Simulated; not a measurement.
# Cl8Pd2Ag4NiCd2Na3O6, a composed functional: a self-consistent calculation at fixed positions

Program: an electronic-structure code (development build), plane waves with its own PAW datasets. The cell is a stack of two films. It was generated, and needn't be a real material.

## Input

Lengths are in Å, energies in eV and positions fractional. Keys for the starting density, mixing and convergence are left out.

```yaml
crystal:
  lattice:
    - [6.131581, -0.077403, 0.0421]
    - [1.135578, 5.995255, -0.091062]
    - [0.097888, -0.236544, 14.241334]
  atoms:
    - { symbol: Cl, position: [0.585621, 0.487229, 0.254737] }
    - { symbol: Cl, position: [0.559828, 0.444202, 0.589833] }
    - { symbol: Cl, position: [0.07235, 0.926299, 0.262638] }
    - { symbol: Cl, position: [0.098442, 0.977472, 0.579616] }
    - { symbol: Pd, position: [0.825513, 0.719601, 0.258029], spin: 1.0 }
    - { symbol: Pd, position: [0.344679, 0.22333, 0.587654], spin: 1.0 }
    - { symbol: Ag, position: [0.828439, 0.229389, 0.098634] }
    - { symbol: Ag, position: [0.356211, 0.684931, 0.424235] }
    - { symbol: Ag, position: [0.864325, 0.190024, 0.421612] }
    - { symbol: Ag, position: [0.301539, 0.721767, 0.087824] }
    - { symbol: Cl, position: [0.635077, 0.9106, 0.122095] }
    - { symbol: Cl, position: [0.52558, 0.028315, 0.443475] }
    - { symbol: Cl, position: [0.996381, 0.53026, 0.389076] }
    - { symbol: Cl, position: [0.146045, 0.415004, 0.063282] }
    - { symbol: Ni, position: [0.428145, 0.406708, 0.704959], spin: 2.0 }
    - { symbol: Cd, position: [0.517116, 0.903339, 0.804791] }
    - { symbol: Cd, position: [0.589798, 0.39428, 0.899153] }
    - { symbol: Na, position: [0.062513, 0.641964, 0.856197] }
    - { symbol: Na, position: [0.974981, 0.155731, 0.755191] }
    - { symbol: Na, position: [0.164637, 0.156831, 0.955159] }
    - { symbol: O, position: [0.6211, 0.115966, 0.694593] }
    - { symbol: O, position: [0.289139, 0.300692, 0.811131] }
    - { symbol: O, position: [0.237053, 0.735955, 0.727154] }
    - { symbol: O, position: [0.807545, 0.996964, 0.89435] }
    - { symbol: O, position: [0.426265, 0.77693, 0.930192] }
    - { symbol: O, position: [0.700962, 0.537232, 0.773242] }
kpoints:
  mp_grid: { grid: [3, 3, 2], shift: [0.0, 0.0, 0.0] }
magnetization:
  spin_polarized: true
scf:
  occupations: { method: fermi_dirac }
hamiltonian:
  pseudopotentials: { kind: paw }
  xc: { exchange: { pbe: 0.49, slater: 0.51 }, correlation: pbesol }
basis:
  ecutwfc: 420
```

## Result

- Free energy: -82127.4165 eV per cell, -3158.7468 eV per atom (its zero depends on the PAW datasets)
- Energy extrapolated to zero smearing: -82127.2764 eV per cell
- Valence electrons: 289
- k-points at the start of the run: 10
- Spin: collinear

Electrons near each atom are the smooth valence density's integral over a sphere (radii in Å: Cl 1.28, Pd 1.40, Ag 1.40, Ni 1.38, Cd 1.40, Na 1.40, O 0.95). The spheres may overlap, only waves up to 11 Å⁻¹ are summed, and the values aren't ionic charges. The spin moments are the program's own, from other spheres that don't overlap.

| Atom | Electrons | Spin moment, μB |
|---|---|---|
| Cl 1 | 6.23 | 0.00 |
| Cl 2 | 6.81 | 0.01 |
| Cl 3 | 6.30 | 0.00 |
| Cl 4 | 6.16 | 0.10 |
| Pd 5 | 17.52 | 0.00 |
| Pd 6 | 17.80 | 0.18 |
| Ag 7 | 17.90 | 0.00 |
| Ag 8 | 17.85 | 0.00 |
| Ag 9 | 17.93 | 0.01 |
| Ag 10 | 17.99 | 0.04 |
| Cl 11 | 6.15 | 0.01 |
| Cl 12 | 6.20 | 0.00 |
| Cl 13 | 6.21 | 0.00 |
| Cl 14 | 6.35 | 0.01 |
| Ni 15 | 18.91 | 0.13 |
| Cd 16 | 18.76 | 0.07 |
| Cd 17 | 18.63 | 0.00 |
| Na 18 | 8.36 | 0.00 |
| Na 19 | 8.33 | 0.00 |
| Na 20 | 8.60 | 0.00 |
| O 21 | 5.43 | 0.31 |
| O 22 | 5.53 | 0.04 |
| O 23 | 5.34 | 0.63 |
| O 24 | 5.36 | 0.36 |
| O 25 | 5.45 | 0.28 |
| O 26 | 5.45 | 0.16 |

Long-wave Fourier components of the smooth valence density, as its integral over the cell times exp(-iG·r), in electrons:

| h k l | d, Å | Re | Im |
|---|---|---|---|
| 0 0 1 | 14.235 | 11.2 | 27.3 |
| 0 0 2 | 7.117 | -12.4 | 17.3 |
| 1 0 0 | 6.038 | -36.7 | -4.33 |
| 0 1 0 | 6.007 | -8.07 | -12.7 |
| 0 1 -1 | 5.601 | -38.3 | 11.8 |
| 1 0 1 | 5.598 | 28.0 | -36.2 |
| 1 0 -1 | 5.520 | -22.6 | 56.9 |
| 0 1 1 | 5.470 | 30.6 | 11.2 |
| 0 0 3 | 4.745 | -17.3 | -36.4 |
| 1 1 0 | 4.686 | 46.3 | 0.12 |
| 0 1 -2 | 4.667 | 27.2 | -20.5 |
| 1 0 2 | 4.649 | -13.6 | -20.3 |
| 1 0 -2 | 4.561 | 25.3 | -25.2 |
| 0 1 2 | 4.518 | -13.3 | -25.4 |

This state isn't known to be the ground state.
